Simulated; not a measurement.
# RhMn, revPBE with spin-orbit coupling: a self-consistent calculation at fixed positions

Program: an electronic-structure code (development build), plane waves with its own PAW datasets. The cell matches entry 1522186 of the Crystallography Open Database, at 1.040 times its volume per atom.

## Input

Lengths are in Å, energies in eV and positions fractional. Keys for the starting density, mixing and convergence are left out.

```yaml
crystal:
  lattice:
    - [3.083565, 0.0, 0.0]
    - [0.0, 3.083565, 0.0]
    - [0.0, 0.0, 3.083565]
  atoms:
    - { symbol: Rh, position: [0.5, 0.5, 0.5], spin: 1, spin_axis: [0.0, 0.0, 1.0] }
    - { symbol: Mn, position: [0.0, 0.0, 0.0], spin: 4.5, spin_axis: [0.0, 0.0, 1.0] }
kpoints:
  mp_grid: { grid: [6, 6, 6], shift: [0.5, 0.5, 0.5] }
magnetization:
  noncollinear: true
  spin_orbit: true
scf:
  occupations: { method: gaussian, width: 0.1068 }
hamiltonian:
  pseudopotentials: { kind: paw_fr }
  xc: revpbe
basis:
  ecutwfc: 420
```

## Result

- Free energy: -10312.7329 eV per cell, -5156.3664 eV per atom (its zero depends on the PAW datasets)
- Energy extrapolated to zero smearing: -10312.7242 eV per cell
- Valence electrons: 32
- k-points at the start of the run: 18
- Spin: spinor wavefunctions
- Total spin moment of the cell: about (0.0, 0.0, 4.0) μB

Electrons near each atom are the smooth valence density's integral over a sphere (radii in Å: Rh 1.40, Mn 1.40). The spheres may overlap, only waves up to 11 Å⁻¹ are summed, and the values aren't ionic charges. The spin moments are the program's own, under a smooth weight round each atom that overlaps its neighbours', so an atom can show some of a neighbour's spin and they needn't add up to the total.

| Atom | Electrons | Spin moment (x, y, z), μB |
|---|---|---|
| Rh 1 | 16.24 | 0.00, 0.00, 0.40 |
| Mn 2 | 14.37 | 0.00, 0.00, 3.34 |

Long-wave Fourier components of the smooth valence density, as its integral over the cell times exp(-iG·r), in electrons:

| h k l | d, Å | Re | Im |
|---|---|---|---|
| 0 0 1 | 3.084 | -0.43 | 0.00 |
| 0 1 0 | 3.084 | -0.43 | 0.00 |
| 1 0 0 | 3.084 | -0.43 | 0.00 |
| 0 1 1 | 2.180 | 15.6 | 0.00 |
| 0 1 -1 | 2.180 | 15.6 | 0.00 |
| 1 0 1 | 2.180 | 15.6 | 0.00 |
| 1 0 -1 | 2.180 | 15.6 | 0.00 |
| 1 1 0 | 2.180 | 15.6 | 0.00 |
| 1 -1 0 | 2.180 | 15.6 | 0.00 |
| 1 1 1 | 1.780 | 1.16 | 0.00 |
| 1 1 -1 | 1.780 | 1.16 | 0.00 |
| 1 -1 1 | 1.780 | 1.16 | 0.00 |
| 1 -1 -1 | 1.780 | 1.16 | 0.00 |
| 0 0 2 | 1.542 | 9.50 | 0.00 |

This state isn't known to be the ground state.
